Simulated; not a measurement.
# Ni2Se2, r2SCAN: a self-consistent calculation at fixed positions

Program: an electronic-structure code (development build), plane waves with its own PAW datasets. The cell is a known structure type with other elements put in, at an estimated volume. It was generated, and needn't be a real material.

## Input

Lengths are in Å, energies in eV and positions fractional. Keys for the starting density, mixing and convergence are left out.

```yaml
crystal:
  lattice:
    - [5.23846474, 2.61923237, 2.61923237]
    - [2.61923237, 5.23846474, 2.61923237]
    - [2.61923237, 2.61923237, 5.23846474]
  atoms:
    - { symbol: Ni, position: [0.0, 0.0, 0.0], spin: 2.0 }
    - { symbol: Ni, position: [0.5, 0.5, 0.5], spin: -2.0 }
    - { symbol: Se, position: [0.25, 0.25, 0.25] }
    - { symbol: Se, position: [0.75, 0.75, 0.75] }
kpoints:
  mp_grid: { grid: [6, 6, 6], shift: [0.0, 0.0, 0.0] }
magnetization:
  spin_polarized: true
scf:
  occupations: { method: fermi_dirac, width: 0.0155 }
hamiltonian:
  pseudopotentials: { kind: paw }
  xc: r2scan
basis:
  ecutwfc: 500
```

## Result

- Free energy: -22647.8192 eV per cell, -5661.9548 eV per atom (its zero depends on the PAW datasets)
- Energy extrapolated to zero smearing: -22647.8192 eV per cell
- Valence electrons: 68
- k-points at the start of the run: 32
- Spin: collinear
- Total spin moment of the cell: about 0.0 μB

Electrons near each atom are the smooth valence density's integral over a sphere (radii in Å: Ni 1.38, Se 1.40). The spheres may overlap, only waves up to 11 Å⁻¹ are summed, and the values aren't ionic charges. The spin moments are the program's own, from other spheres that don't overlap.

| Atom | Electrons | Spin moment, μB |
|---|---|---|
| Ni 1 | 17.29 | 1.28 |
| Ni 2 | 17.29 | -1.28 |
| Se 3 | 15.19 | 0.00 |
| Se 4 | 15.19 | 0.00 |

Long-wave Fourier components of the smooth valence density, as the integral over the cell of the density times exp(-iG·r), in electrons:

| h k l | d, Å | Re | Im |
|---|---|---|---|
| 0 1 1 | 3.024 | 5.22 | 0.00 |
| 1 0 1 | 3.024 | 5.22 | 0.00 |
| 1 1 0 | 3.024 | 5.22 | 0.00 |
| 2 2 2 | 3.024 | 5.23 | 0.00 |
| 1 2 1 | 2.619 | 44.9 | 0.00 |
| 2 1 1 | 2.619 | 44.9 | 0.00 |
| 1 1 2 | 2.619 | 44.9 | 0.00 |
| 1 -1 0 | 1.852 | 34.0 | 0.00 |
| 2 3 3 | 1.852 | 34.0 | 0.00 |
| 3 3 2 | 1.852 | 34.0 | 0.00 |
| 0 1 -1 | 1.852 | 34.0 | 0.00 |
| 1 0 -1 | 1.852 | 34.0 | 0.00 |
| 3 2 3 | 1.852 | 34.0 | 0.00 |
| 2 3 1 | 1.579 | 4.85 | 0.00 |

This state isn't known to be the ground state.
